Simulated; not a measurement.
# Ba2Na2O6B2, r2SCAN: a self-consistent calculation at fixed positions

Program: an electronic-structure code (development build), plane waves with its own PAW datasets. The cell matches entry 2003991 of the Crystallography Open Database, at 1.007 times its volume per atom.

## Input

Lengths are in Å, energies in eV and positions fractional. Keys for the starting density, mixing and convergence are left out.

```yaml
crystal:
  lattice:
    - [4.79214, 2.785266, 0.0]
    - [4.79214, -2.785266, 0.0]
    - [0.952945, 0.0, -6.120307]
  atoms:
    - { symbol: Ba, position: [0.6666, 0.6666, 0.2564] }
    - { symbol: Ba, position: [0.3334, 0.3334, 0.7436] }
    - { symbol: Na, position: [0.0, 0.0, 0.0] }
    - { symbol: Na, position: [0.0, 0.0, 0.5] }
    - { symbol: O, position: [0.7977, 0.7977, 0.822] }
    - { symbol: O, position: [0.2023, 0.2023, 0.178] }
    - { symbol: O, position: [0.8153, 0.3893, 0.709] }
    - { symbol: O, position: [0.6107, 0.1847, 0.291] }
    - { symbol: O, position: [0.1847, 0.6107, 0.291] }
    - { symbol: O, position: [0.3893, 0.8153, 0.709] }
    - { symbol: B, position: [0.668, 0.668, 0.743] }
    - { symbol: B, position: [0.332, 0.332, 0.257] }
kpoints:
  mp_grid: { grid: [4, 4, 3], shift: [0.5, 0.5, 0.5] }
magnetization:
  spin_polarized: false
scf:
  occupations: { method: fermi_dirac }
  lower_state_search: "off"
hamiltonian:
  pseudopotentials: { kind: paw }
  xc: r2scan
basis:
  ecutwfc: 500
```

## Result

- Free energy: -18648.0155 eV per cell, -1554.0013 eV per atom (its zero depends on the PAW datasets)
- Energy extrapolated to zero smearing: -18648.0155 eV per cell
- Valence electrons: 80
- k-points at the start of the run: 16
- Spin: not polarised

Electrons near each atom are the smooth valence density's integral over a sphere (radii in Å: Ba 1.40, Na 1.40, O 0.95, B 1.15). The spheres may overlap, only waves up to 11 Å⁻¹ are summed, and the values aren't ionic charges.

| Atom | Electrons |
|---|---|
| Ba 1 | 7.38 |
| Ba 2 | 7.38 |
| Na 3 | 8.36 |
| Na 4 | 8.41 |
| O 5 | 5.86 |
| O 6 | 5.86 |
| O 7 | 5.88 |
| O 8 | 5.88 |
| O 9 | 5.88 |
| O 10 | 5.88 |
| B 11 | 5.33 |
| B 12 | 5.33 |

Long-wave Fourier components of the smooth valence density, as the integral over the cell of the density times exp(-iG·r), in electrons:

| h k l | d, Å | Re | Im |
|---|---|---|---|
| 0 0 1 | 6.120 | -1.65 | 0.00 |
| 0 1 0 | 4.801 | 6.54 | 0.00 |
| 1 0 0 | 4.801 | 6.54 | 0.00 |
| 1 1 0 | 4.735 | 4.37 | 0.00 |
| 1 1 1 | 4.059 | 2.82 | 0.00 |
| 0 1 1 | 3.929 | -3.11 | 0.00 |
| 1 0 1 | 3.929 | -3.11 | 0.00 |
| 0 1 -1 | 3.642 | 8.58 | 0.00 |
| 1 0 -1 | 3.642 | 8.58 | 0.00 |
| 1 1 -1 | 3.494 | -13.2 | 0.00 |
| 0 0 2 | 3.060 | -18.2 | 0.00 |
| 1 -1 0 | 2.785 | 13.8 | 0.00 |
| 1 1 2 | 2.772 | 5.19 | 0.00 |
| 1 2 0 | 2.746 | 15.1 | 0.00 |

This state isn't known to be the ground state.
